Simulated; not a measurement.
# FeF6Rb2Na, a composed functional: a self-consistent calculation at fixed positions

Program: an electronic-structure code (development build), plane waves with its own PAW datasets. The cell matches entry 1518172 of the Crystallography Open Database, at 1.020 times its volume per atom.

## Input

Lengths are in Å, energies in eV and positions fractional. Keys for the starting density, mixing and convergence are left out.

```yaml
crystal:
  lattice:
    - [0.0, 4.258457, 4.258457]
    - [4.258457, 0.0, 4.258457]
    - [4.258457, 4.258457, 0.0]
  atoms:
    - { symbol: Fe, position: [0.0, 0.0, 0.0] }
    - { symbol: F, position: [0.7716, 0.2284, 0.2284] }
    - { symbol: F, position: [0.2284, 0.7716, 0.2284] }
    - { symbol: F, position: [0.2284, 0.7716, 0.7716] }
    - { symbol: F, position: [0.7716, 0.2284, 0.7716] }
    - { symbol: F, position: [0.2284, 0.2284, 0.7716] }
    - { symbol: F, position: [0.7716, 0.7716, 0.2284] }
    - { symbol: Rb, position: [0.25, 0.25, 0.25] }
    - { symbol: Rb, position: [0.75, 0.75, 0.75] }
    - { symbol: Na, position: [0.5, 0.5, 0.5] }
kpoints:
  mp_grid: { grid: [4, 4, 4], shift: [0.0, 0.0, 0.0] }
magnetization:
  spin_polarized: false
scf:
  occupations: { method: gaussian, width: 0.2015 }
  lower_state_search: "off"
hamiltonian:
  pseudopotentials: { kind: paw }
  xc: { exchange: { pbe: 0.25, b88: 0.75 }, correlation: pbe }
basis:
  ecutwfc: 420
```

## Result

- Free energy: -17392.5169 eV per cell, -1739.2517 eV per atom (its zero depends on the PAW datasets)
- Energy extrapolated to zero smearing: -17392.4119 eV per cell
- Valence electrons: 85
- k-points at the start of the run: 8
- Spin: not polarised

Electrons near each atom are the smooth valence density's integral over a sphere (radii in Å: Fe 1.40, F 0.96, Rb 1.40, Na 1.40). The spheres may overlap, only waves up to 11 Å⁻¹ are summed, and the values aren't ionic charges.

| Atom | Electrons |
|---|---|
| Fe 1 | 16.22 |
| F 2 | 6.69 |
| F 3 | 6.69 |
| F 4 | 6.69 |
| F 5 | 6.69 |
| F 6 | 6.69 |
| F 7 | 6.69 |
| Rb 8 | 7.47 |
| Rb 9 | 7.47 |
| Na 10 | 8.36 |

Long-wave Fourier components of the smooth valence density, as its integral over the cell times exp(-iG·r), in electrons:

| h k l | d, Å | Re | Im |
|---|---|---|---|
| 0 0 1 | 4.917 | 11.2 | 0.00 |
| 0 1 0 | 4.917 | 11.2 | 0.00 |
| 1 0 0 | 4.917 | 11.2 | 0.00 |
| 1 1 1 | 4.917 | 11.2 | 0.00 |
| 0 1 1 | 4.258 | 21.8 | 0.00 |
| 1 0 1 | 4.258 | 21.8 | 0.00 |
| 1 1 0 | 4.258 | 21.8 | 0.00 |
| 0 1 -1 | 3.011 | 16.1 | 0.00 |
| 1 0 -1 | 3.011 | 16.1 | 0.00 |
| 1 1 2 | 3.011 | 16.1 | 0.00 |
| 1 2 1 | 3.011 | 16.1 | 0.00 |
| 1 -1 0 | 3.011 | 16.1 | 0.00 |
| 2 1 1 | 3.011 | 16.1 | 0.00 |
| 0 1 2 | 2.568 | 2.75 | 0.00 |

This state isn't known to be the ground state.
